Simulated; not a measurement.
# Yb2Ag2Te4, PBE: a self-consistent calculation at fixed positions

Program: an electronic-structure code (development build), plane waves with its own PAW datasets. The cell is a known structure type with other elements put in, at an estimated volume. It was generated, and needn't be a real material.

## Input

Lengths are in Å, energies in eV and positions fractional. Keys for the starting density, mixing and convergence are left out.

```yaml
crystal:
  lattice:
    - [0.0, 6.47842419, 0.0]
    - [6.47842419, 0.0, 0.0]
    - [3.23921259, 3.23921259, -6.08638501]
  atoms:
    - { symbol: Yb, position: [0.5, 0.5, 0.0], spin: 1.0 }
    - { symbol: Yb, position: [0.25, 0.75, 0.5], spin: 1.0 }
    - { symbol: Ag, position: [0.0, 0.0, 0.0] }
    - { symbol: Ag, position: [0.75, 0.25, 0.5] }
    - { symbol: Te, position: [0.375, 0.385, 0.75] }
    - { symbol: Te, position: [0.615, 0.125, 0.25] }
    - { symbol: Te, position: [0.875, 0.865, 0.75] }
    - { symbol: Te, position: [0.135, 0.625, 0.25] }
kpoints:
  mp_grid: { grid: [3, 3, 3], shift: [0.0, 0.0, 0.5] }
magnetization:
  spin_polarized: true
scf:
  occupations: { method: fermi_dirac }
hamiltonian:
  pseudopotentials: { kind: paw }
  xc: pbe
basis:
  ecutwfc: 420
```

## Result

- Free energy: -70693.8093 eV per cell, -8836.7262 eV per atom (its zero depends on the PAW datasets)
- Energy extrapolated to zero smearing: -70693.5818 eV per cell
- Valence electrons: 150
- k-points at the start of the run: 6
- Spin: collinear
- Total spin moment of the cell: about 0.9 μB

Electrons near each atom are the smooth valence density's integral over a sphere (radii in Å: Yb 1.40, Ag 1.40, Te 1.40). The spheres may overlap, only waves up to 11 Å⁻¹ are summed, and the values aren't ionic charges. The spin moments are the program's own, from other spheres that don't overlap.

| Atom | Electrons | Spin moment, μB |
|---|---|---|
| Yb 1 | 22.27 | 0.33 |
| Yb 2 | 22.27 | 0.33 |
| Ag 3 | 18.01 | 0.01 |
| Ag 4 | 18.01 | 0.01 |
| Te 5 | 14.33 | 0.02 |
| Te 6 | 14.33 | 0.02 |
| Te 7 | 14.33 | 0.02 |
| Te 8 | 14.33 | 0.02 |

Long-wave Fourier components of the smooth valence density, as its integral over the cell times exp(-iG·r), in electrons:

| h k l | d, Å | Re | Im |
|---|---|---|---|
| 0 1 0 | 5.719 | -5.51 | 5.51 |
| 0 1 1 | 5.719 | -5.51 | -5.51 |
| 1 0 0 | 5.719 | -5.51 | -5.51 |
| 1 0 1 | 5.719 | -5.51 | 5.51 |
| 1 1 0 | 3.660 | 64.8 | 44.0 |
| 1 -1 1 | 3.660 | 64.8 | 44.0 |
| 1 -1 -1 | 3.660 | 64.8 | -44.0 |
| 1 1 2 | 3.660 | 64.8 | -44.0 |
| 0 1 -1 | 3.439 | -2.97 | -2.97 |
| 1 0 -1 | 3.439 | -2.97 | 2.97 |
| 0 1 2 | 3.439 | -2.97 | 2.97 |
| 1 0 2 | 3.439 | -2.97 | -2.97 |
| 0 2 1 | 3.239 | 20.9 | 0.00 |
| 2 0 1 | 3.239 | 20.9 | 0.00 |

This state isn't known to be the ground state.
